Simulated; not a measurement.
# I6PdRb2, B3LYP: a self-consistent calculation at fixed positions

Program: an electronic-structure code (development build), plane waves with its own PAW datasets. The cell matches entry 1526585 of the Crystallography Open Database, at 0.987 times its volume per atom.

## Input

Lengths are in Å, energies in eV and positions fractional. Keys for the starting density, mixing and convergence are left out.

```yaml
crystal:
  lattice:
    - [0.0, 5.567751, 5.567751]
    - [5.567751, 0.0, 5.567751]
    - [5.567751, 5.567751, 0.0]
  atoms:
    - { symbol: I, position: [0.762, 0.238, 0.238] }
    - { symbol: I, position: [0.238, 0.762, 0.238] }
    - { symbol: I, position: [0.238, 0.762, 0.762] }
    - { symbol: I, position: [0.762, 0.238, 0.762] }
    - { symbol: I, position: [0.238, 0.238, 0.762] }
    - { symbol: I, position: [0.762, 0.762, 0.238] }
    - { symbol: Pd, position: [0.0, 0.0, 0.0] }
    - { symbol: Rb, position: [0.25, 0.25, 0.25] }
    - { symbol: Rb, position: [0.75, 0.75, 0.75] }
kpoints:
  mp_grid: { grid: [2, 2, 2], shift: [0, 0, 0] }
magnetization:
  spin_polarized: false
scf:
  occupations: { method: fermi_dirac }
hamiltonian:
  pseudopotentials: { kind: paw }
  xc: b3lyp
basis:
  ecutwfc: 420
```

## Result

The hybrid ran on the mesh above. Its free energy and density were then corrected to a 3×3×3 mesh, by adding the change that a BLYP run showed between the two meshes.

- Free energy: -58720.6063 eV per cell, -6524.5118 eV per atom (its zero depends on the PAW datasets)
- Valence electrons: 138
- k-points at the start of the run: 3
- Spin: not polarised

Electrons near each atom are the smooth valence density's integral over a sphere (radii in Å: I 1.40, Pd 1.40, Rb 1.40). The spheres may overlap, only waves up to 11 Å⁻¹ are summed, and the values aren't ionic charges.

| Atom | Electrons |
|---|---|
| I 1 | 15.13 |
| I 2 | 15.13 |
| I 3 | 15.13 |
| I 4 | 15.13 |
| I 5 | 15.13 |
| I 6 | 15.13 |
| Pd 7 | 17.36 |
| Rb 8 | 7.45 |
| Rb 9 | 7.45 |

Long-wave Fourier components of the smooth valence density, as its integral over the cell times exp(-iG·r), in electrons:

| h k l | d, Å | Re | Im |
|---|---|---|---|
| 0 0 1 | 6.429 | 22.9 | 0.00 |
| 0 1 0 | 6.429 | 22.9 | 0.00 |
| 1 0 0 | 6.429 | 22.9 | 0.00 |
| 1 1 1 | 6.429 | 22.9 | 0.00 |
| 0 1 1 | 5.568 | 30.8 | 0.00 |
| 1 0 1 | 5.568 | 30.8 | 0.00 |
| 1 1 0 | 5.568 | 30.8 | 0.00 |
| 0 1 -1 | 3.937 | 0.29 | 0.00 |
| 1 0 -1 | 3.937 | 0.29 | 0.00 |
| 1 1 2 | 3.937 | 0.29 | 0.00 |
| 1 2 1 | 3.937 | 0.29 | 0.00 |
| 1 -1 0 | 3.937 | 0.29 | 0.00 |
| 2 1 1 | 3.937 | 0.29 | 0.00 |
| 1 1 -1 | 3.357 | 10.9 | 0.00 |

This state isn't known to be the ground state.
